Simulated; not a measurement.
# Ca2W2F8, a composed functional: a self-consistent calculation at fixed positions

Program: an electronic-structure code (development build), plane waves with its own PAW datasets. The cell is a known structure type with other elements put in, at an estimated volume. It was generated, and needn't be a real material.

## Input

Lengths are in Å, energies in eV and positions fractional. Keys for the starting density, mixing and convergence are left out.

```yaml
crystal:
  lattice:
    - [0.0, 5.550473, 0.0]
    - [5.550473, 0.0, 0.0]
    - [2.775237, 2.775237, -6.020468]
  atoms:
    - { symbol: Ca, position: [0.875, 0.625, 0.75] }
    - { symbol: Ca, position: [0.125, 0.375, 0.25] }
    - { symbol: W, position: [0.375, 0.125, 0.75] }
    - { symbol: W, position: [0.625, 0.875, 0.25] }
    - { symbol: F, position: [0.2197, 0.3647, 0.5682] }
    - { symbol: F, position: [0.8647, 0.2121, 0.0682] }
    - { symbol: F, position: [0.7121, 0.0671, 0.5682] }
    - { symbol: F, position: [0.5671, 0.7197, 0.0682] }
    - { symbol: F, position: [0.7803, 0.6353, 0.4318] }
    - { symbol: F, position: [0.1353, 0.7879, 0.9318] }
    - { symbol: F, position: [0.2879, 0.9329, 0.4318] }
    - { symbol: F, position: [0.4329, 0.2803, 0.9318] }
kpoints:
  mp_grid: { grid: [4, 4, 3], shift: [0.5, 0.5, 0.5] }
magnetization:
  spin_polarized: false
scf:
  occupations: { method: fermi_dirac }
  lower_state_search: "off"
hamiltonian:
  pseudopotentials: { kind: paw }
  xc: { exchange: r2scan, correlation: pbe }
basis:
  ecutwfc: 500
```

## Result

- Free energy: -30912.5710 eV per cell, -2576.0476 eV per atom (its zero depends on the PAW datasets)
- Energy extrapolated to zero smearing: -30912.4630 eV per cell
- Valence electrons: 104
- k-points at the start of the run: 24
- Spin: not polarised

Electrons near each atom are the smooth valence density's integral over a sphere (radii in Å: Ca 1.40, W 1.40, F 0.96). The spheres may overlap, only waves up to 11 Å⁻¹ are summed, and the values aren't ionic charges.

| Atom | Electrons |
|---|---|
| Ca 1 | 8.24 |
| Ca 2 | 8.24 |
| W 3 | 13.01 |
| W 4 | 13.01 |
| F 5 | 6.81 |
| F 6 | 6.81 |
| F 7 | 6.81 |
| F 8 | 6.81 |
| F 9 | 6.81 |
| F 10 | 6.81 |
| F 11 | 6.81 |
| F 12 | 6.81 |

Long-wave Fourier components of the smooth valence density, as its integral over the cell times exp(-iG·r), in electrons:

| h k l | d, Å | Re | Im |
|---|---|---|---|
| 0 1 0 | 5.041 | 8.46 | 0.00 |
| 0 1 1 | 5.041 | 8.46 | 0.00 |
| 1 0 0 | 5.041 | -8.46 | 0.00 |
| 1 0 1 | 5.041 | 8.46 | 0.00 |
| 1 1 0 | 3.288 | -28.3 | 0.00 |
| 1 1 2 | 3.288 | 28.3 | 0.00 |
| 1 -1 1 | 3.288 | 28.3 | 0.00 |
| 1 -1 -1 | 3.288 | -28.3 | 0.00 |
| 0 1 -1 | 3.252 | -10.7 | 0.00 |
| 1 0 -1 | 3.252 | -10.7 | 0.00 |
| 0 1 2 | 3.252 | -10.7 | 0.00 |
| 1 0 2 | 3.252 | 10.7 | 0.00 |
| 0 0 2 | 3.010 | 2.77 | 0.00 |
| 0 2 1 | 2.775 | -2.99 | 0.00 |

This state isn't known to be the ground state.
